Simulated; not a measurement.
# NiO2Ag2, r2SCAN: a self-consistent calculation at fixed positions

Program: an electronic-structure code (development build), plane waves with its own PAW datasets. The cell matches entry 1509682 of the Crystallography Open Database, at 1.007 times its volume per atom.

## Input

Lengths are in Å, energies in eV and positions fractional. Keys for the starting density, mixing and convergence are left out.

```yaml
crystal:
  lattice:
    - [0.0, 2.921969, 0.0]
    - [2.530522, -1.460984, 0.0]
    - [-0.843501, 1.460984, -8.050024]
  atoms:
    - { symbol: Ni, position: [0.0, 0.0, 0.0] }
    - { symbol: O, position: [0.3894, 0.6521, 0.8733] }
    - { symbol: O, position: [0.6106, 0.3479, 0.1267] }
    - { symbol: Ag, position: [0.7911, 0.22333, 0.64113] }
    - { symbol: Ag, position: [0.2089, 0.77667, 0.35887] }
kpoints:
  mp_grid: { grid: [7, 7, 3], shift: [0.0, 0.0, 0.5] }
magnetization:
  spin_polarized: false
scf:
  occupations: { method: fermi_dirac, width: 0.0105 }
  lower_state_search: "off"
hamiltonian:
  pseudopotentials: { kind: paw }
  xc: r2scan
basis:
  ecutwfc: 500
```

## Result

- Free energy: -22187.8453 eV per cell, -4437.5691 eV per atom (its zero depends on the PAW datasets)
- Energy extrapolated to zero smearing: -22187.8447 eV per cell
- Valence electrons: 68
- k-points at the start of the run: 74
- Spin: not polarised

Electrons near each atom are the smooth valence density's integral over a sphere (radii in Å: Ni 1.38, O 0.95, Ag 1.40). The spheres may overlap, only waves up to 11 Å⁻¹ are summed, and the values aren't ionic charges.

| Atom | Electrons |
|---|---|
| Ni 1 | 18.29 |
| O 2 | 5.64 |
| O 3 | 5.64 |
| Ag 4 | 18.06 |
| Ag 5 | 18.06 |

Long-wave Fourier components of the smooth valence density, as the integral over the cell of the density times exp(-iG·r), in electrons:

| h k l | d, Å | Re | Im |
|---|---|---|---|
| 0 0 1 | 8.050 | 2.66 | 0.00 |
| 0 0 2 | 4.025 | 8.95 | 0.00 |
| 0 0 3 | 2.683 | 27.2 | 0.00 |
| 0 1 0 | 2.517 | 11.5 | 0.00 |
| 1 -1 1 | 2.517 | 11.9 | 0.00 |
| 1 0 0 | 2.517 | 11.9 | 0.00 |
| 0 1 -1 | 2.477 | -5.18 | 0.00 |
| 1 -1 0 | 2.477 | -8.03 | 0.00 |
| 1 0 1 | 2.477 | -8.03 | 0.00 |
| 0 1 1 | 2.334 | 17.9 | 0.00 |
| 1 -1 2 | 2.334 | 16.4 | 0.00 |
| 1 0 -1 | 2.334 | 16.4 | 0.00 |
| 0 1 -2 | 2.241 | 35.2 | 0.00 |
| 1 0 2 | 2.241 | 33.4 | 0.00 |

This state isn't known to be the ground state. Spin polarisation was switched off, and a magnetic state may lie much lower.
